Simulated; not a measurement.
# Pb2O6Rb4, a composed functional: a self-consistent calculation at fixed positions

Program: an electronic-structure code (development build), plane waves with its own PAW datasets. The cell is strained, with displaced atoms. It was generated, and needn't be a real material.

## Input

Lengths are in Å, energies in eV and positions fractional. Keys for the starting density, mixing and convergence are left out.

```yaml
crystal:
  lattice:
    - [5.435045, 3.721457, -0.001466]
    - [5.469166, -3.770805, 0.054771]
    - [-0.029564, 0.045108, -6.029956]
  atoms:
    - { symbol: Pb, position: [0.111343, 0.933059, 0.717559] }
    - { symbol: Pb, position: [0.909262, 0.116824, 0.26179] }
    - { symbol: O, position: [0.126052, 0.113596, 0.977513] }
    - { symbol: O, position: [0.884789, 0.890628, 0.474314] }
    - { symbol: O, position: [0.874426, 0.907502, 0.99384] }
    - { symbol: O, position: [0.126283, 0.119318, 0.470307] }
    - { symbol: O, position: [0.355083, 0.609427, 0.791297] }
    - { symbol: O, position: [0.627549, 0.37246, 0.321428] }
    - { symbol: Rb, position: [0.484563, 0.183429, 0.727633] }
    - { symbol: Rb, position: [0.518963, 0.823208, 0.232613] }
    - { symbol: Rb, position: [0.772998, 0.520511, 0.753453] }
    - { symbol: Rb, position: [0.169559, 0.495893, 0.236119] }
kpoints:
  mp_grid: { grid: [3, 3, 3], shift: [0.0, 0.5, 0.5] }
magnetization:
  spin_polarized: false
scf:
  occupations: { method: fermi_dirac }
  lower_state_search: "off"
hamiltonian:
  pseudopotentials: { kind: paw }
  xc: { exchange: r2scan, correlation: pbesol }
basis:
  ecutwfc: 500
```

## Result

- Free energy: -40427.5567 eV per cell, -3368.9631 eV per atom (its zero depends on the PAW datasets)
- Energy extrapolated to zero smearing: -40427.5566 eV per cell
- Valence electrons: 100
- k-points at the start of the run: 14
- Spin: not polarised

Electrons near each atom are the smooth valence density's integral over a sphere (radii in Å: Pb 1.40, O 0.95, Rb 1.40). The spheres may overlap, only waves up to 11 Å⁻¹ are summed, and the values aren't ionic charges.

| Atom | Electrons |
|---|---|
| Pb 1 | 12.34 |
| Pb 2 | 12.54 |
| O 3 | 5.73 |
| O 4 | 5.71 |
| O 5 | 5.62 |
| O 6 | 5.87 |
| O 7 | 5.55 |
| O 8 | 5.61 |
| Rb 9 | 7.50 |
| Rb 10 | 7.48 |
| Rb 11 | 7.49 |
| Rb 12 | 7.48 |

Long-wave Fourier components of the smooth valence density, as its integral over the cell times exp(-iG·r), in electrons:

| h k l | d, Å | Re | Im |
|---|---|---|---|
| 0 1 0 | 6.200 | 20.3 | -3.72 |
| 1 0 0 | 6.149 | 17.7 | -0.91 |
| 0 0 1 | 6.029 | -3.41 | -0.76 |
| 1 1 0 | 5.452 | 23.1 | -3.98 |
| 0 1 -1 | 4.362 | 5.60 | 3.38 |
| 1 0 1 | 4.320 | 8.76 | -5.21 |
| 1 0 -1 | 4.290 | -10.7 | 1.47 |
| 0 1 1 | 4.285 | -9.24 | 3.30 |
| 1 1 -1 | 4.063 | -4.30 | -1.36 |
| 1 1 1 | 4.024 | -2.35 | 1.39 |
| 1 -1 0 | 3.746 | 20.6 | 0.58 |
| 1 2 0 | 3.282 | 4.11 | -5.11 |
| 2 1 0 | 3.259 | 6.59 | -1.43 |
| 1 -1 1 | 3.203 | 21.5 | 8.80 |

This state isn't known to be the ground state.
